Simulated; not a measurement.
# Zr6Al2Te, a composed functional: a self-consistent calculation at fixed positions

Program: an electronic-structure code (development build), plane waves with its own PAW datasets. The cell is a known structure type with other elements put in, then strained and with its atoms displaced. It was generated, and needn't be a real material.

## Input

Lengths are in Å, energies in eV and positions fractional. Keys for the starting density, mixing and convergence are left out.

```yaml
crystal:
  lattice:
    - [8.22929, 0.021283, 0.002254]
    - [-4.096214, 7.056667, -0.003816]
    - [0.000956, -0.001317, 3.482842]
  atoms:
    - { symbol: Zr, position: [0.2564, 0.00421, 0.509755] }
    - { symbol: Zr, position: [0.765356, 0.766245, 0.483308] }
    - { symbol: Zr, position: [0.005783, 0.241902, 0.512294] }
    - { symbol: Al, position: [0.337524, 0.656095, 0.537264] }
    - { symbol: Al, position: [0.672666, 0.324932, 0.502677] }
    - { symbol: Te, position: [0.007495, 0.989782, 0.976487] }
    - { symbol: Zr, position: [0.571162, 0.974741, 0.003701] }
    - { symbol: Zr, position: [0.412108, 0.412466, 0.964712] }
    - { symbol: Zr, position: [0.000985, 0.610479, 0.002404] }
kpoints:
  mp_grid: { grid: [2, 2, 3], shift: [0, 0, 0] }
magnetization:
  spin_polarized: false
scf:
  occupations: { method: fermi_dirac, width: 0.1093 }
hamiltonian:
  pseudopotentials: { kind: paw }
  xc:
    exchange: pbe
    correlation: pbe
    exx: { coeff: 0.378, omega: 0.15 }
basis:
  ecutwfc: 420
```

## Result

The hybrid ran on the mesh above. Its free energy and density were then corrected to a 3×3×5 mesh, by adding the change that a PBE run showed between the two meshes.

- Free energy: -33188.5496 eV per cell, -3687.6166 eV per atom (its zero depends on the PAW datasets)
- Valence electrons: 94
- k-points at the start of the run: 8
- Spin: not polarised

Electrons near each atom are the smooth valence density's integral over a sphere (radii in Å: Zr 1.40, Al 1.40, Te 1.40). The spheres may overlap, only waves up to 11 Å⁻¹ are summed, and the values aren't ionic charges.

| Atom | Electrons |
|---|---|
| Zr 1 | 10.10 |
| Zr 2 | 10.14 |
| Zr 3 | 9.99 |
| Al 4 | 2.12 |
| Al 5 | 1.98 |
| Te 6 | 14.80 |
| Zr 7 | 9.79 |
| Zr 8 | 9.78 |
| Zr 9 | 9.77 |

Long-wave Fourier components of the smooth valence density, as its integral over the cell times exp(-iG·r), in electrons:

| h k l | d, Å | Re | Im |
|---|---|---|---|
| 1 0 0 | 7.128 | 15.1 | -2.06 |
| 1 -1 0 | 7.096 | 16.9 | -2.02 |
| 0 1 0 | 7.067 | 17.3 | 3.35 |
| 2 -1 0 | 4.115 | -1.09 | -1.93 |
| 1 1 0 | 4.098 | -4.08 | 0.36 |
| 1 -2 0 | 4.080 | -3.90 | 0.10 |
| 2 0 0 | 3.564 | 17.3 | 1.22 |
| 2 -2 0 | 3.548 | 13.4 | -0.31 |
| 0 2 0 | 3.534 | 13.8 | 3.16 |
| 0 0 1 | 3.483 | 8.17 | 3.30 |
| 1 0 1 | 3.129 | 1.27 | -0.09 |
| 1 0 -1 | 3.129 | -2.74 | -1.38 |
| 1 -1 1 | 3.128 | -0.26 | 0.79 |
| 1 -1 -1 | 3.126 | -0.15 | -3.80 |

This state isn't known to be the ground state.
